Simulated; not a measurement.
# C8Li8, r2SCAN: a self-consistent calculation at fixed positions

Program: an electronic-structure code (development build), plane waves with its own PAW datasets. The cell is a known structure type with other elements put in, at an estimated volume. It was generated, and needn't be a real material.

## Input

Lengths are in Å, energies in eV and positions fractional. Keys for the starting density, mixing and convergence are left out.

```yaml
crystal:
  lattice:
    - [0.0, 0.0, 4.992889]
    - [4.214261, -4.214261, 2.496444]
    - [4.214261, 4.214261, -2.496444]
  atoms:
    - { symbol: C, position: [0.5556, 0.1592, 0.0556] }
    - { symbol: C, position: [0.2148, 0.4444, 0.1592] }
    - { symbol: C, position: [0.1592, 0.3408, 0.4444] }
    - { symbol: C, position: [0.0, 0.0556, 0.3408] }
    - { symbol: C, position: [0.4444, 0.8408, 0.9444] }
    - { symbol: C, position: [0.7852, 0.5556, 0.8408] }
    - { symbol: C, position: [0.8408, 0.6592, 0.5556] }
    - { symbol: C, position: [0.0, 0.9444, 0.6592] }
    - { symbol: Li, position: [0.957, 0.195, 0.957] }
    - { symbol: Li, position: [0.652, 0.543, 0.195] }
    - { symbol: Li, position: [0.695, 0.305, 0.543] }
    - { symbol: Li, position: [0.5, 0.957, 0.305] }
    - { symbol: Li, position: [0.043, 0.805, 0.043] }
    - { symbol: Li, position: [0.348, 0.457, 0.805] }
    - { symbol: Li, position: [0.305, 0.695, 0.457] }
    - { symbol: Li, position: [0.5, 0.043, 0.695] }
kpoints:
  mp_grid: { grid: [4, 3, 3], shift: [0.5, 0.0, 0.0] }
magnetization:
  spin_polarized: false
scf:
  occupations: { method: fermi_dirac }
  lower_state_search: "off"
hamiltonian:
  pseudopotentials: { kind: paw }
  xc: r2scan
basis:
  ecutwfc: 500
```

## Result

- Free energy: -3633.2815 eV per cell, -227.0801 eV per atom (its zero depends on the PAW datasets)
- Energy extrapolated to zero smearing: -3633.2781 eV per cell
- Valence electrons: 56
- k-points at the start of the run: 18
- Spin: not polarised

Electrons near each atom are the smooth valence density's integral over a sphere (radii in Å: C 1.06, Li 1.40). The spheres may overlap, only waves up to 11 Å⁻¹ are summed, and the values aren't ionic charges.

| Atom | Electrons |
|---|---|
| C 1 | 3.23 |
| C 2 | 3.23 |
| C 3 | 3.23 |
| C 4 | 3.23 |
| C 5 | 3.23 |
| C 6 | 3.23 |
| C 7 | 3.23 |
| C 8 | 3.23 |
| Li 9 | 2.86 |
| Li 10 | 2.86 |
| Li 11 | 2.86 |
| Li 12 | 2.86 |
| Li 13 | 2.86 |
| Li 14 | 2.86 |
| Li 15 | 2.86 |
| Li 16 | 2.86 |

Long-wave Fourier components of the smooth valence density, as the integral over the cell of the density times exp(-iG·r), in electrons:

| h k l | d, Å | Re | Im |
|---|---|---|---|
| 1 0 0 | 4.296 | 0.67 | 0.00 |
| 1 0 -1 | 4.296 | -0.67 | 0.00 |
| 1 1 0 | 4.296 | -0.67 | 0.00 |
| 1 1 -1 | 4.296 | -0.67 | 0.00 |
| 0 1 1 | 4.214 | -2.39 | 0.00 |
| 0 1 -1 | 4.214 | 2.39 | 0.00 |
| 1 0 -2 | 3.008 | 0.25 | 0.00 |
| 1 1 1 | 3.008 | -0.25 | 0.00 |
| 1 1 -2 | 3.008 | -6.06 | 0.00 |
| 1 -1 -1 | 3.008 | -6.07 | 0.00 |
| 1 0 1 | 3.008 | -6.06 | 0.00 |
| 1 2 0 | 3.008 | 6.06 | 0.00 |
| 1 2 -1 | 3.008 | -0.25 | 0.00 |
| 1 -1 0 | 3.008 | -0.25 | 0.00 |

This state isn't known to be the ground state.
